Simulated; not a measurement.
# O4Co2, r2SCAN with spin-orbit coupling: a self-consistent calculation at fixed positions

Program: an electronic-structure code (development build), plane waves with its own PAW datasets. The cell is a known structure type with other elements put in, at an estimated volume. It was generated, and needn't be a real material.

## Input

Lengths are in Å, energies in eV and positions fractional. Keys for the starting density, mixing and convergence are left out.

```yaml
crystal:
  lattice:
    - [4.524484, 0.0, 0.0]
    - [0.0, 2.790666, 0.0]
    - [0.0, 0.0, 3.940051]
  atoms:
    - { symbol: O, position: [0.059, 0.25, 0.639] }
    - { symbol: O, position: [0.441, 0.25, 0.639] }
    - { symbol: O, position: [0.559, 0.75, 0.361] }
    - { symbol: O, position: [0.941, 0.75, 0.361] }
    - { symbol: Co, position: [0.25, 0.25, 0.1508], spin: 3, spin_axis: [0.0, 0.0, 1.0] }
    - { symbol: Co, position: [0.75, 0.75, 0.8492], spin: -3, spin_axis: [0.0, 0.0, 1.0] }
kpoints:
  mp_grid: { grid: [4, 6, 5], shift: [0.5, 0.5, 0.5] }
magnetization:
  noncollinear: true
  spin_orbit: true
scf:
  occupations: { method: methfessel_paxton, width: 0.045 }
hamiltonian:
  pseudopotentials: { kind: paw_fr }
  xc: r2scan
basis:
  ecutwfc: 500
```

## Result

- Free energy: -12518.4454 eV per cell, -2086.4076 eV per atom (its zero depends on the PAW datasets)
- Energy extrapolated to zero smearing: -12518.4453 eV per cell
- Valence electrons: 58
- k-points at the start of the run: 30
- Spin: spinor wavefunctions
- Total spin moment of the cell: about (0.0, 0.0, 0.0) μB

Electrons near each atom are the smooth valence density's integral over a sphere (radii in Å: O 0.95, Co 1.39). The spheres may overlap, only waves up to 11 Å⁻¹ are summed, and the values aren't ionic charges. The spin moments are the program's own, under a smooth weight round each atom that overlaps its neighbours', so an atom can show some of a neighbour's spin and they needn't add up to the total.

| Atom | Electrons | Spin moment (x, y, z), μB |
|---|---|---|
| O 1 | 5.60 | 0.00, 0.00, 0.17 |
| O 2 | 5.60 | 0.00, 0.00, 0.17 |
| O 3 | 5.60 | 0.00, 0.00, -0.17 |
| O 4 | 5.60 | 0.00, 0.00, -0.17 |
| Co 5 | 16.63 | 0.00, 0.00, 2.14 |
| Co 6 | 16.63 | 0.00, 0.00, -2.14 |

Long-wave Fourier components of the smooth valence density, as the integral over the cell of the density times exp(-iG·r), in electrons:

| h k l | d, Å | Re | Im |
|---|---|---|---|
| 0 0 1 | 3.940 | 3.58 | 0.00 |
| 1 0 1 | 2.971 | -15.4 | 0.00 |
| 1 0 -1 | 2.971 | 15.4 | 0.00 |
| 1 1 0 | 2.375 | -26.9 | 0.00 |
| 1 -1 0 | 2.375 | 26.9 | 0.00 |
| 0 1 1 | 2.277 | -6.70 | 0.00 |
| 0 1 -1 | 2.277 | 6.70 | 0.00 |
| 2 0 0 | 2.262 | -10.8 | 0.00 |
| 1 1 1 | 2.034 | -8.56 | 0.00 |
| 1 1 -1 | 2.034 | -8.56 | 0.00 |
| 1 -1 1 | 2.034 | 8.56 | 0.00 |
| 1 -1 -1 | 2.034 | 8.56 | 0.00 |
| 0 0 2 | 1.970 | -8.19 | 0.00 |
| 2 0 1 | 1.962 | -16.6 | 0.00 |

This state isn't known to be the ground state.
